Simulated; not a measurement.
# Yb4Ge8Ru4, PBE: a self-consistent calculation at fixed positions

Program: an electronic-structure code (development build), plane waves with its own PAW datasets. The cell is a known structure type with other elements put in, then strained and with its atoms displaced. It was generated, and needn't be a real material.

## Input

Lengths are in Å, energies in eV and positions fractional. Keys for the starting density, mixing and convergence are left out.

```yaml
crystal:
  lattice:
    - [0.027373, 8.442835, 0.039645]
    - [4.126234, 0.013296, 0.01163]
    - [2.054429, 4.191018, -7.953409]
  atoms:
    - { symbol: Yb, position: [0.293612, 0.315402, 0.407056] }
    - { symbol: Yb, position: [0.704821, 0.71275, 0.589397] }
    - { symbol: Yb, position: [0.739529, 0.493151, 0.00346] }
    - { symbol: Yb, position: [0.261531, 0.501074, 0.996764] }
    - { symbol: Ge, position: [0.635917, 0.307479, 0.406201] }
    - { symbol: Ge, position: [0.962157, 0.320484, 0.393866] }
    - { symbol: Ge, position: [0.357271, 0.691819, 0.606818] }
    - { symbol: Ge, position: [0.054358, 0.688529, 0.608016] }
    - { symbol: Ge, position: [0.07312, 0.090708, 0.833848] }
    - { symbol: Ge, position: [0.917813, 0.917552, 0.166787] }
    - { symbol: Ge, position: [0.432492, 0.905529, 0.151467] }
    - { symbol: Ge, position: [0.578389, 0.076668, 0.841784] }
    - { symbol: Ru, position: [0.398638, 0.162929, 0.694679] }
    - { symbol: Ru, position: [0.908011, 0.160405, 0.698028] }
    - { symbol: Ru, position: [0.59785, 0.861266, 0.303479] }
    - { symbol: Ru, position: [0.103382, 0.846207, 0.290651] }
kpoints:
  mp_grid: { grid: [3, 5, 3], shift: [0.5, 0.5, 0.5] }
magnetization:
  spin_polarized: false
scf:
  occupations: { method: fermi_dirac }
  lower_state_search: "off"
hamiltonian:
  pseudopotentials: { kind: paw }
  xc: pbe
basis:
  ecutwfc: 420
```

## Result

- Free energy: -113060.1930 eV per cell, -7066.2621 eV per atom (its zero depends on the PAW datasets)
- Energy extrapolated to zero smearing: -113059.8880 eV per cell
- Valence electrons: 272
- k-points at the start of the run: 23
- Spin: not polarised

Electrons near each atom are the smooth valence density's integral over a sphere (radii in Å: Yb 1.40, Ge 1.40, Ru 1.40). The spheres may overlap, only waves up to 11 Å⁻¹ are summed, and the values aren't ionic charges.

| Atom | Electrons |
|---|---|
| Yb 1 | 22.27 |
| Yb 2 | 22.24 |
| Yb 3 | 22.05 |
| Yb 4 | 22.03 |
| Ge 5 | 13.58 |
| Ge 6 | 13.49 |
| Ge 7 | 13.64 |
| Ge 8 | 13.48 |
| Ge 9 | 13.31 |
| Ge 10 | 13.26 |
| Ge 11 | 13.36 |
| Ge 12 | 13.31 |
| Ru 13 | 15.71 |
| Ru 14 | 15.69 |
| Ru 15 | 15.65 |
| Ru 16 | 15.64 |

Long-wave Fourier components of the smooth valence density, as its integral over the cell times exp(-iG·r), in electrons:

| h k l | d, Å | Re | Im |
|---|---|---|---|
| 0 0 1 | 7.979 | -25.2 | 0.46 |
| 1 0 0 | 7.491 | -7.31 | -1.37 |
| 1 0 1 | 7.434 | -4.17 | 1.46 |
| 1 0 -1 | 4.519 | 4.82 | 0.52 |
| 1 0 2 | 4.482 | 0.71 | 2.01 |
| 2 0 1 | 4.221 | -20.6 | 2.24 |
| 0 1 0 | 4.000 | -1.35 | -0.16 |
| 0 1 1 | 3.989 | 9.96 | 0.79 |
| 0 0 2 | 3.989 | 7.43 | -2.26 |
| 2 0 0 | 3.746 | -13.4 | -2.74 |
| 2 0 2 | 3.717 | -21.4 | -0.10 |
| 1 1 1 | 3.716 | 18.2 | -2.45 |
| 1 -1 0 | 3.698 | 13.1 | 6.66 |
| 1 1 0 | 3.381 | -9.60 | 3.12 |

This state isn't known to be the ground state.
